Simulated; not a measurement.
# Ce4Ni8, PBE +U: a self-consistent calculation at fixed positions

Program: an electronic-structure code (development build), plane waves with its own PAW datasets. The cell matches entry 1524647 of the Crystallography Open Database, at 1.002 times its volume per atom.

## Input

Lengths are in Å, energies in eV and positions fractional. Keys for the starting density, mixing and convergence are left out.

```yaml
crystal:
  lattice:
    - [3.61443671, 7.22887341, 3.61443671]
    - [3.61443671, 0.0, 3.61443671]
    - [-3.61443671, 0.0, 3.61443671]
  atoms:
    - { symbol: Ce, position: [0.0, 0.0, 0.0] }
    - { symbol: Ce, position: [0.5, 0.0, 0.5] }
    - { symbol: Ce, position: [0.25, 0.25, 0.0] }
    - { symbol: Ce, position: [0.75, 0.25, 0.5] }
    - { symbol: Ni, position: [0.125, 0.625, 0.5] }
    - { symbol: Ni, position: [0.625, 0.625, 0.0] }
    - { symbol: Ni, position: [0.375, 0.625, 0.75] }
    - { symbol: Ni, position: [0.875, 0.625, 0.25] }
    - { symbol: Ni, position: [0.375, 0.625, 0.25] }
    - { symbol: Ni, position: [0.875, 0.625, 0.75] }
    - { symbol: Ni, position: [0.125, 0.125, 0.5] }
    - { symbol: Ni, position: [0.625, 0.125, 0.0] }
kpoints:
  mp_grid: { grid: [3, 4, 4], shift: [0.0, 0.5, 0.5] }
magnetization:
  spin_polarized: true
scf:
  occupations: { method: fermi_dirac }
hamiltonian:
  pseudopotentials: { kind: paw }
  xc: pbe
  hubbard:
    projectors: all-electron-ortho-atomic
    sites:
      - { species: Ce, l: f, u: 6.17, j: 0.51 }
      - { species: Ni, l: d, u: 3.6, j: 0.71 }
basis:
  ecutwfc: 420
```

## Result

- Free energy: -73008.7605 eV per cell, -6084.0634 eV per atom (its zero depends on the PAW datasets)
- Energy extrapolated to zero smearing: -73008.6654 eV per cell
- Valence electrons: 192
- k-points at the start of the run: 12
- Spin: collinear
- Total spin moment of the cell: about 4.1 μB

Electrons near each atom are the smooth valence density's integral over a sphere (radii in Å: Ce 1.40, Ni 1.38). The spheres may overlap, only waves up to 11 Å⁻¹ are summed, and the values aren't ionic charges. The spin moments are the program's own, from other spheres that don't overlap.

| Atom | Electrons | Spin moment, μB |
|---|---|---|
| Ce 1 | 9.59 | 1.01 |
| Ce 2 | 9.59 | 1.01 |
| Ce 3 | 9.59 | 1.01 |
| Ce 4 | 9.59 | 1.01 |
| Ni 5 | 17.86 | -0.03 |
| Ni 6 | 17.86 | -0.03 |
| Ni 7 | 17.86 | -0.03 |
| Ni 8 | 17.86 | -0.03 |
| Ni 9 | 17.86 | -0.03 |
| Ni 10 | 17.86 | -0.03 |
| Ni 11 | 17.86 | -0.03 |
| Ni 12 | 17.86 | -0.03 |

Long-wave Fourier components of the smooth valence density, as its integral over the cell times exp(-iG·r), in electrons:

| h k l | d, Å | Re | Im |
|---|---|---|---|
| 0 1 0 | 4.174 | -29.7 | 29.7 |
| 1 0 1 | 4.174 | -29.7 | 29.7 |
| 2 1 0 | 4.174 | -29.7 | -29.7 |
| 1 0 -1 | 4.174 | -29.7 | 29.7 |
| 0 0 2 | 2.556 | 13.2 | 0.00 |
| 2 2 0 | 2.556 | 13.3 | 0.00 |
| 1 -1 1 | 2.556 | 13.2 | 0.00 |
| 1 -1 -1 | 2.556 | 13.2 | 0.00 |
| 3 1 1 | 2.556 | 13.2 | 0.00 |
| 3 1 -1 | 2.556 | 13.2 | 0.00 |
| 0 1 2 | 2.180 | 36.1 | -36.1 |
| 0 1 -2 | 2.180 | 36.1 | -36.1 |
| 1 2 1 | 2.180 | 36.1 | 36.1 |
| 1 2 -1 | 2.180 | 36.1 | 36.1 |

This state isn't known to be the ground state. An open f shell has many self-consistent states, and a run often ends in a higher one.
